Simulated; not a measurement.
# Nb3C3, revPBE: a self-consistent calculation at fixed positions

Program: an electronic-structure code (development build), plane waves with its own PAW datasets. The cell is a known structure type with other elements put in, at an estimated volume. It was generated, and needn't be a real material.

## Input

Lengths are in Å, energies in eV and positions fractional. Keys for the starting density, mixing and convergence are left out.

```yaml
crystal:
  lattice:
    - [5.02607336, 0.0, 0.0]
    - [-2.51303668, 4.35270913, 0.0]
    - [0.0, 0.0, 2.81560784]
  atoms:
    - { symbol: Nb, position: [0.0, 0.0, 0.0], spin: 1, spin_axis: [0.06065, 0.36862, 0.9276] }
    - { symbol: Nb, position: [0.33333, 0.66667, 0.5], spin: 1, spin_axis: [-0.72811, -0.2751, -0.62784] }
    - { symbol: Nb, position: [0.66666, 0.33333, 0.5], spin: 1, spin_axis: [-0.36541, 0.73591, 0.57002] }
    - { symbol: C, position: [0.5, 0.0, 0.0] }
    - { symbol: C, position: [0.5, 0.5, 0.0] }
    - { symbol: C, position: [0.0, 0.5, 0.0] }
kpoints:
  mp_grid: { grid: [4, 4, 6], shift: [0.0, 0.0, 0.5] }
magnetization:
  noncollinear: true
  spin_orbit: false
scf:
  occupations: { method: fermi_dirac }
hamiltonian:
  pseudopotentials: { kind: paw }
  xc: revpbe
basis:
  ecutwfc: 420
```

## Result

- Free energy: -14424.3033 eV per cell, -2404.0505 eV per atom (its zero depends on the PAW datasets)
- Energy extrapolated to zero smearing: -14424.2614 eV per cell
- Valence electrons: 51
- k-points at the start of the run: 15
- Spin: spinor wavefunctions, with every site's spin moment under 0.01 μB

Electrons near each atom are the smooth valence density's integral over a sphere (radii in Å: Nb 1.40, C 1.06). The spheres may overlap, only waves up to 11 Å⁻¹ are summed, and the values aren't ionic charges.

| Atom | Electrons |
|---|---|
| Nb 1 | 11.36 |
| Nb 2 | 12.80 |
| Nb 3 | 12.80 |
| C 4 | 4.31 |
| C 5 | 4.31 |
| C 6 | 4.31 |

Long-wave Fourier components of the smooth valence density, as its integral over the cell times exp(-iG·r), in electrons:

| h k l | d, Å | Re | Im |
|---|---|---|---|
| 0 1 0 | 4.353 | -3.24 | 0.00 |
| 1 0 0 | 4.353 | -3.24 | 0.00 |
| 1 -1 0 | 4.353 | -3.24 | 0.00 |
| 0 0 1 | 2.816 | 0.26 | 0.00 |
| 1 1 0 | 2.513 | 14.6 | 0.00 |
| 1 -2 0 | 2.513 | 14.6 | 0.00 |
| 2 -1 0 | 2.513 | 14.6 | 0.00 |
| 0 1 1 | 2.364 | 8.07 | 0.00 |
| 0 1 -1 | 2.364 | 8.07 | 0.00 |
| 1 0 1 | 2.364 | 8.07 | 0.00 |
| 1 0 -1 | 2.364 | 8.07 | 0.00 |
| 1 -1 1 | 2.364 | 8.07 | 0.00 |
| 1 -1 -1 | 2.364 | 8.07 | 0.00 |
| 0 2 0 | 2.176 | 4.67 | 0.00 |

This state isn't known to be the ground state.
